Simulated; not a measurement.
# Eu4Zn4, PBE: a self-consistent calculation at fixed positions

Program: an electronic-structure code (development build), plane waves with its own PAW datasets. The cell is strained, with displaced atoms. It was generated, and needn't be a real material.

## Input

Lengths are in Å, energies in eV and positions fractional. Keys for the starting density, mixing and convergence are left out.

```yaml
crystal:
  lattice:
    - [7.771961, 0.050339, 0.031474]
    - [0.050339, 7.72625, 0.044288]
    - [0.015737, 0.022144, 3.883874]
  atoms:
    - { symbol: Eu, position: [0.93116, 0.97965, 0.960548] }
    - { symbol: Eu, position: [0.033797, 0.463756, 0.056929] }
    - { symbol: Eu, position: [0.535327, 0.007087, 0.038337] }
    - { symbol: Eu, position: [0.493002, 0.453325, 0.050987] }
    - { symbol: Zn, position: [0.262207, 0.260531, 0.4728] }
    - { symbol: Zn, position: [0.255201, 0.794096, 0.541471] }
    - { symbol: Zn, position: [0.734756, 0.272975, 0.513254] }
    - { symbol: Zn, position: [0.749639, 0.726752, 0.448674] }
kpoints:
  mp_grid: { grid: [3, 3, 5], shift: [0.5, 0.5, 0.5] }
magnetization:
  spin_polarized: false
scf:
  occupations: { method: fermi_dirac }
  lower_state_search: "off"
hamiltonian:
  pseudopotentials: { kind: paw }
  xc: pbe
basis:
  ecutwfc: 420
```

## Result

- Free energy: -48316.3261 eV per cell, -6039.5408 eV per atom (its zero depends on the PAW datasets)
- Energy extrapolated to zero smearing: -48314.6286 eV per cell
- Valence electrons: 116
- k-points at the start of the run: 23
- Spin: not polarised

Electrons near each atom are the smooth valence density's integral over a sphere (radii in Å: Eu 1.40, Zn 1.40). The spheres may overlap, only waves up to 11 Å⁻¹ are summed, and the values aren't ionic charges.

| Atom | Electrons |
|---|---|
| Eu 1 | 14.73 |
| Eu 2 | 14.69 |
| Eu 3 | 14.74 |
| Eu 4 | 14.75 |
| Zn 5 | 11.15 |
| Zn 6 | 10.94 |
| Zn 7 | 11.15 |
| Zn 8 | 11.06 |

Long-wave Fourier components of the smooth valence density, as its integral over the cell times exp(-iG·r), in electrons:

| h k l | d, Å | Re | Im |
|---|---|---|---|
| 1 0 0 | 7.771 | -3.73 | 5.91 |
| 0 1 0 | 7.725 | 0.00 | -7.06 |
| 1 1 0 | 5.515 | -2.74 | 11.7 |
| 1 -1 0 | 5.444 | 1.01 | 2.35 |
| 2 0 0 | 3.886 | 2.20 | 0.28 |
| 0 0 1 | 3.884 | 7.29 | -9.14 |
| 0 2 0 | 3.863 | 6.96 | 19.8 |
| 2 1 0 | 3.489 | -5.41 | 2.48 |
| 0 1 1 | 3.486 | -0.55 | 4.60 |
| 1 0 1 | 3.485 | 2.19 | 8.85 |
| 1 2 0 | 3.477 | 7.68 | 5.27 |
| 1 0 -1 | 3.463 | -0.67 | -0.37 |
| 0 1 -1 | 3.454 | 4.48 | -11.5 |
| 2 -1 0 | 3.453 | 0.34 | 12.0 |

This state isn't known to be the ground state.
